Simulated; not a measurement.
# CrFeNi, PBEsol: a self-consistent calculation at fixed positions

Program: an electronic-structure code (development build), plane waves with its own PAW datasets. The cell is a known structure type with other elements put in, at an estimated volume. It was generated, and needn't be a real material.

## Input

Lengths are in Å, energies in eV and positions fractional. Keys for the starting density, mixing and convergence are left out.

```yaml
crystal:
  lattice:
    - [2.62618596, 0.0, 0.0]
    - [-1.31309298, 2.27434375, 0.0]
    - [0.0, 0.0, 6.43268493]
  atoms:
    - { symbol: Cr, position: [0.0, 0.0, 0.0], spin: 2.8, spin_axis: [0.10824, 0.98136, -0.15878] }
    - { symbol: Fe, position: [0.333333333, 0.666666667, 0.333333333], spin: 3.73, spin_axis: [-0.61744, -0.31339, -0.7215] }
    - { symbol: Ni, position: [0.666666667, 0.333333333, 0.666666667], spin: 1.87, spin_axis: [0.06079, 0.49257, -0.86814] }
kpoints:
  mp_grid: { grid: [8, 8, 3], shift: [0.0, 0.0, 0.5] }
magnetization:
  noncollinear: true
  spin_orbit: false
scf:
  occupations: { method: cold, width: 0.0962 }
hamiltonian:
  pseudopotentials: { kind: paw }
  xc: pbesol
basis:
  ecutwfc: 420
```

## Result

The moments were held by a constraint that the input above leaves out: spin_locking {"lock_directions": true}.

- Free energy: -13601.9712 eV per cell, -4533.9904 eV per atom (its zero depends on the PAW datasets)
- Energy extrapolated to zero smearing: -13601.9707 eV per cell
- Valence electrons: 48
- k-points at the start of the run: 45
- Spin: spinor wavefunctions
- Total spin moment of the cell: about (-1.4, -0.4, -1.9) μB

Electrons near each atom are the smooth valence density's integral over a sphere (radii in Å: Cr 1.40, Fe 1.40, Ni 1.38). The spheres may overlap, only waves up to 11 Å⁻¹ are summed, and the values aren't ionic charges. The spin moments are the program's own, under a smooth weight round each atom that overlaps its neighbours', so an atom can show some of a neighbour's spin and they needn't add up to the total.

| Atom | Electrons | Spin moment (x, y, z), μB |
|---|---|---|
| Cr 1 | 13.53 | 0.02, 0.19, -0.03 |
| Fe 2 | 15.68 | -1.44, -0.73, -1.69 |
| Ni 3 | 17.65 | 0.00, 0.10, -0.19 |

Long-wave Fourier components of the smooth valence density, as its integral over the cell times exp(-iG·r), in electrons:

| h k l | d, Å | Re | Im |
|---|---|---|---|
| 0 0 1 | 6.433 | -3.09 | 1.81 |
| 0 0 2 | 3.216 | -3.17 | -1.92 |
| 0 1 0 | 2.274 | -3.01 | -1.86 |
| 1 0 0 | 2.274 | -3.01 | 1.86 |
| 1 -1 0 | 2.274 | -3.01 | -1.86 |
| 0 1 1 | 2.144 | 26.9 | 0.00 |
| 0 1 -1 | 2.144 | -2.96 | 1.85 |
| 1 0 1 | 2.144 | -2.96 | -1.85 |
| 1 0 -1 | 2.144 | 26.9 | 0.00 |
| 1 -1 1 | 2.144 | 26.9 | 0.00 |
| 1 -1 -1 | 2.144 | -2.96 | 1.85 |
| 0 0 3 | 2.144 | 27.0 | 0.00 |
| 0 1 2 | 1.857 | -2.74 | 1.75 |
| 0 1 -2 | 1.857 | 23.5 | 0.00 |
